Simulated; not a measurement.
# F, r2SCAN: a self-consistent calculation at fixed positions

Program: an electronic-structure code (development build), plane waves with its own PAW datasets. The system is an isolated atom, molecule or cluster in a periodic box.

## Input

Lengths are in Å, energies in eV and positions fractional. Keys for the starting density, mixing and convergence are left out.

```yaml
crystal:
  lattice:
    - [11.987862, 0.0, 0.0]
    - [0.0, 9.89551, 0.0]
    - [0.0, 0.0, 10.084386]
  atoms:
    - { symbol: F, position: [0.669609, 0.235582, 0.525745] }
kpoints:
  mp_grid: { grid: [1, 1, 1], shift: [0.0, 0.0, 0.0] }
magnetization:
  spin_polarized: false
scf:
  occupations: { method: fermi_dirac }
  lower_state_search: "off"
hamiltonian:
  pseudopotentials: { kind: paw }
  xc: r2scan
basis:
  ecutwfc: 500
```

## Result

- Free energy: -804.8860 eV per cell, -804.8860 eV per atom (its zero depends on the PAW datasets)
- Energy extrapolated to zero smearing: -804.7508 eV per cell
- Valence electrons: 7
- k-points at the start of the run: 1
- Spin: not polarised

Electrons near each atom are the smooth valence density's integral over a sphere (radii in Å: F 0.96). The spheres may overlap, only waves up to 11 Å⁻¹ are summed, and the values aren't ionic charges.

| Atom | Electrons |
|---|---|
| F 1 | 6.26 |

Long-wave Fourier components of the smooth valence density, as its integral over the cell times exp(-iG·r), in electrons:

| h k l | d, Å | Re | Im |
|---|---|---|---|
| 1 0 0 | 11.988 | -3.32 | 6.01 |
| 0 0 1 | 10.084 | -6.72 | 1.10 |
| 0 1 0 | 9.896 | 0.62 | -6.78 |
| 1 0 1 | 7.717 | 2.25 | -6.30 |
| 1 0 -1 | 7.717 | 4.14 | -5.25 |
| 1 1 0 | 7.631 | 5.53 | 3.75 |
| 1 -1 0 | 7.631 | -6.12 | -2.69 |
| 0 1 1 | 7.063 | 0.47 | 6.61 |
| 0 1 -1 | 7.063 | -1.65 | 6.42 |
| 1 1 1 | 6.085 | -5.90 | -2.74 |
| 1 1 -1 | 6.085 | -4.73 | -4.47 |
| 1 -1 1 | 6.085 | 6.30 | 1.63 |
| 1 -1 -1 | 6.085 | 5.46 | 3.55 |
| 2 0 0 | 5.994 | -3.45 | -5.50 |

This state isn't known to be the ground state.
